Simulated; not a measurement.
# SnZn3Te, PBE: a self-consistent calculation at fixed positions

Program: an electronic-structure code (development build), plane waves with its own PAW datasets. The cell is a known structure type with other elements put in, at an estimated volume. It was generated, and needn't be a real material.

## Input

Lengths are in Å, energies in eV and positions fractional. Keys for the starting density, mixing and convergence are left out.

```yaml
crystal:
  lattice:
    - [4.49815, 0.0, 0.0]
    - [0.0, 4.49815, 0.0]
    - [0.0, 0.0, 4.49815]
  atoms:
    - { symbol: Sn, position: [0.0, 0.0, 0.0] }
    - { symbol: Zn, position: [0.0, 0.5, 0.5] }
    - { symbol: Zn, position: [0.5, 0.0, 0.5] }
    - { symbol: Zn, position: [0.5, 0.5, 0.0] }
    - { symbol: Te, position: [0.5, 0.5, 0.5] }
kpoints:
  mp_grid: { grid: [4, 4, 4], shift: [0.0, 0.0, 0.0] }
magnetization:
  spin_polarized: false
scf:
  occupations: { method: cold, width: 0.0211 }
  lower_state_search: "off"
hamiltonian:
  pseudopotentials: { kind: paw }
  xc: pbe
basis:
  ecutwfc: 420
```

## Result

- Free energy: -22953.3079 eV per cell, -4590.6616 eV per atom (its zero depends on the PAW datasets)
- Energy extrapolated to zero smearing: -22953.3075 eV per cell
- Valence electrons: 66
- k-points at the start of the run: 10
- Spin: not polarised

Electrons near each atom are the smooth valence density's integral over a sphere (radii in Å: Sn 1.40, Zn 1.40, Te 1.40). The spheres may overlap, only waves up to 11 Å⁻¹ are summed, and the values aren't ionic charges.

| Atom | Electrons |
|---|---|
| Sn 1 | 12.23 |
| Zn 2 | 11.84 |
| Zn 3 | 11.84 |
| Zn 4 | 11.84 |
| Te 5 | 15.05 |

Long-wave Fourier components of the smooth valence density, as its integral over the cell times exp(-iG·r), in electrons:

| h k l | d, Å | Re | Im |
|---|---|---|---|
| 0 0 1 | 4.498 | -11.5 | 0.00 |
| 0 1 0 | 4.498 | -11.5 | 0.00 |
| 1 0 0 | 4.498 | -11.5 | 0.00 |
| 0 1 1 | 3.181 | 9.71 | 0.00 |
| 0 1 -1 | 3.181 | 9.71 | 0.00 |
| 1 0 1 | 3.181 | 9.71 | 0.00 |
| 1 0 -1 | 3.181 | 9.71 | 0.00 |
| 1 1 0 | 3.181 | 9.71 | 0.00 |
| 1 -1 0 | 3.181 | 9.71 | 0.00 |
| 1 1 1 | 2.597 | 22.0 | 0.00 |
| 1 1 -1 | 2.597 | 22.0 | 0.00 |
| 1 -1 1 | 2.597 | 22.0 | 0.00 |
| 1 -1 -1 | 2.597 | 22.0 | 0.00 |
| 0 0 2 | 2.249 | 34.0 | 0.00 |

This state isn't known to be the ground state.
